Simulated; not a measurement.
# As, LDA: a self-consistent calculation at fixed positions

Program: an electronic-structure code (development build), plane waves with its own PAW datasets. The system is an isolated atom, molecule or cluster in a periodic box.

## Input

Lengths are in Å, energies in eV and positions fractional. Keys for the starting density, mixing and convergence are left out.

```yaml
crystal:
  lattice:
    - [11.251292, 0.0, 0.0]
    - [0.0, 11.105145, 0.0]
    - [0.0, 0.0, 11.304453]
  atoms:
    - { symbol: As, position: [0.736687, 0.638942, 0.182428] }
kpoints:
  mp_grid: { grid: [1, 1, 1], shift: [0.0, 0.0, 0.0] }
magnetization:
  spin_polarized: false
scf:
  occupations: { method: fermi_dirac }
  lower_state_search: "off"
hamiltonian:
  pseudopotentials: { kind: paw }
  xc: lda
basis:
  ecutwfc: 420
```

## Result

- Free energy: -4768.6899 eV per cell, -4768.6899 eV per atom (its zero depends on the PAW datasets)
- Energy extrapolated to zero smearing: -4768.4820 eV per cell
- Valence electrons: 15
- k-points at the start of the run: 1
- Spin: not polarised

Electrons near each atom are the smooth valence density's integral over a sphere (radii in Å: As 1.40). The spheres may overlap, only waves up to 11 Å⁻¹ are summed, and the values aren't ionic charges.

| Atom | Electrons |
|---|---|
| As 1 | 13.44 |

Long-wave Fourier components of the smooth valence density, as its integral over the cell times exp(-iG·r), in electrons:

| h k l | d, Å | Re | Im |
|---|---|---|---|
| 0 0 1 | 11.305 | 5.95 | -13.2 |
| 1 0 0 | 11.251 | -1.21 | 14.4 |
| 0 1 0 | 11.105 | -9.28 | 11.1 |
| 1 0 1 | 7.975 | 12.2 | 6.79 |
| 1 0 -1 | 7.975 | -13.1 | 4.66 |
| 0 1 1 | 7.922 | 6.04 | 12.6 |
| 0 1 -1 | 7.922 | -13.4 | -3.76 |
| 1 1 0 | 7.904 | -9.88 | -9.81 |
| 1 -1 0 | 7.904 | 11.4 | -8.03 |
| 1 1 1 | 6.478 | -12.6 | 4.80 |
| 1 1 -1 | 6.478 | 4.70 | -12.6 |
| 1 -1 1 | 6.478 | -2.54 | -13.2 |
| 1 -1 -1 | 6.478 | 11.6 | 6.83 |
| 0 0 2 | 5.652 | -8.62 | -9.80 |

This state isn't known to be the ground state.
